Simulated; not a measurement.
# K2Na2Se2, PBE: a self-consistent calculation at fixed positions

Program: an electronic-structure code (development build), plane waves with its own PAW datasets. The cell is a known structure type with other elements put in, then strained and with its atoms displaced. It was generated, and needn't be a real material.

## Input

Lengths are in Å, energies in eV and positions fractional. Keys for the starting density, mixing and convergence are left out.

```yaml
crystal:
  lattice:
    - [4.591003, 0.002624, 0.006571]
    - [0.002624, 4.625373, 0.000443]
    - [0.010578, 0.000714, 7.437998]
  atoms:
    - { symbol: K, position: [0.017409, 0.503595, 0.644633] }
    - { symbol: K, position: [0.508021, 0.978877, 0.333365] }
    - { symbol: Na, position: [0.007497, 0.015886, 0.988063] }
    - { symbol: Na, position: [0.493805, 0.502502, 0.009204] }
    - { symbol: Se, position: [0.033994, 0.489736, 0.204012] }
    - { symbol: Se, position: [0.476717, 0.040118, 0.79093] }
kpoints:
  mp_grid: { grid: [4, 4, 3], shift: [0.5, 0.5, 0.5] }
magnetization:
  spin_polarized: false
scf:
  occupations: { method: fermi_dirac }
  lower_state_search: "off"
hamiltonian:
  pseudopotentials: { kind: paw }
  xc: pbe
basis:
  ecutwfc: 420
```

## Result

- Free energy: -16992.6615 eV per cell, -2832.1102 eV per atom (its zero depends on the PAW datasets)
- Energy extrapolated to zero smearing: -16992.6615 eV per cell
- Valence electrons: 68
- k-points at the start of the run: 24
- Spin: not polarised

Electrons near each atom are the smooth valence density's integral over a sphere (radii in Å: K 1.40, Na 1.40, Se 1.40). The spheres may overlap, only waves up to 11 Å⁻¹ are summed, and the values aren't ionic charges.

| Atom | Electrons |
|---|---|
| K 1 | 7.85 |
| K 2 | 7.85 |
| Na 3 | 8.46 |
| Na 4 | 8.48 |
| Se 5 | 15.11 |
| Se 6 | 15.09 |

Long-wave Fourier components of the smooth valence density, as the integral over the cell of the density times exp(-iG·r), in electrons:

| h k l | d, Å | Re | Im |
|---|---|---|---|
| 0 0 1 | 7.438 | 16.1 | -0.33 |
| 0 1 0 | 4.625 | -0.50 | -3.90 |
| 1 0 0 | 4.591 | -0.19 | -5.94 |
| 0 1 1 | 3.928 | 3.16 | 12.9 |
| 0 1 -1 | 3.928 | -2.75 | -17.2 |
| 1 0 1 | 3.912 | -0.35 | -14.7 |
| 1 0 -1 | 3.902 | -0.37 | 11.5 |
| 0 0 2 | 3.719 | -11.5 | -1.05 |
| 1 1 0 | 3.260 | -20.0 | 2.36 |
| 1 -1 0 | 3.257 | -18.7 | 0.88 |
| 1 1 1 | 2.988 | 12.6 | 0.10 |
| 1 -1 1 | 2.985 | 20.7 | 0.55 |
| 1 1 -1 | 2.984 | 13.3 | -0.64 |
| 1 -1 -1 | 2.981 | 5.90 | -1.02 |

This state isn't known to be the ground state.
